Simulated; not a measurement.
# La2Se3V2O2, HSE06: a self-consistent calculation at fixed positions

Program: an electronic-structure code (development build), plane waves with its own PAW datasets. The cell is a crystal's, with a point defect. It was generated, and needn't be a real material.

## Input

Lengths are in Å, energies in eV and positions fractional. Keys for the starting density, mixing and convergence are left out.

```yaml
crystal:
  lattice:
    - [0.080215, 3.944634, -0.074647]
    - [5.670472, -1.851429, -0.019752]
    - [0.109754, 0.16265, -8.078439]
  atoms:
    - { symbol: La, position: [0.221768, 0.461847, 0.809195] }
    - { symbol: La, position: [0.76865, 0.534498, 0.193785] }
    - { symbol: Se, position: [0.946078, 0.898093, 0.803826] }
    - { symbol: Se, position: [0.058245, 0.096502, 0.196939] }
    - { symbol: Se, position: [0.646275, 0.286, 0.535863] }
    - { symbol: V, position: [0.484383, 0.004846, 0.001068] }
    - { symbol: V, position: [0.988704, 0.990869, 0.496971] }
    - { symbol: O, position: [0.647287, 0.329897, 0.93712] }
    - { symbol: O, position: [0.36074, 0.670078, 0.062953] }
kpoints:
  mp_grid: { grid: [3, 2, 2], shift: [0, 0, 0] }
magnetization:
  spin_polarized: false
scf:
  occupations: { method: fermi_dirac }
hamiltonian:
  pseudopotentials: { kind: paw }
  xc: hse06
basis:
  ecutwfc: 420
```

## Result

The hybrid ran on the mesh above. Its free energy and density were then corrected to a 5×3×3 mesh, by adding the change that a PBE run showed between the two meshes.

- Free energy: -35888.0302 eV per cell, -3987.5589 eV per atom (its zero depends on the PAW datasets)
- Valence electrons: 108
- k-points at the start of the run: 8
- Spin: not polarised

Electrons near each atom are the smooth valence density's integral over a sphere (radii in Å: La 1.40, Se 1.40, V 1.40, O 0.95). The spheres may overlap, only waves up to 11 Å⁻¹ are summed, and the values aren't ionic charges.

| Atom | Electrons |
|---|---|
| La 1 | 8.22 |
| La 2 | 8.22 |
| Se 3 | 15.23 |
| Se 4 | 15.28 |
| Se 5 | 15.16 |
| V 6 | 12.49 |
| V 7 | 11.93 |
| O 8 | 5.81 |
| O 9 | 5.79 |

Long-wave Fourier components of the smooth valence density, as its integral over the cell times exp(-iG·r), in electrons:

| h k l | d, Å | Re | Im |
|---|---|---|---|
| 0 0 1 | 8.073 | 12.4 | 3.01 |
| 0 1 0 | 5.706 | 21.6 | -13.4 |
| 0 1 1 | 4.709 | -4.77 | 10.9 |
| 0 1 -1 | 4.611 | 6.05 | 13.1 |
| 0 0 2 | 4.036 | 9.64 | -5.11 |
| 1 0 0 | 3.772 | 11.2 | 9.57 |
| 1 -1 0 | 3.678 | 12.9 | -11.2 |
| 1 0 1 | 3.477 | -12.3 | -12.1 |
| 1 -1 1 | 3.384 | -3.81 | 5.19 |
| 1 0 -1 | 3.361 | -4.85 | -9.31 |
| 0 1 2 | 3.330 | -2.11 | -8.96 |
| 1 -1 -1 | 3.312 | -8.64 | 9.63 |
| 0 1 -2 | 3.261 | 9.94 | -11.1 |
| 0 2 0 | 2.853 | 15.0 | 5.44 |

This state isn't known to be the ground state.
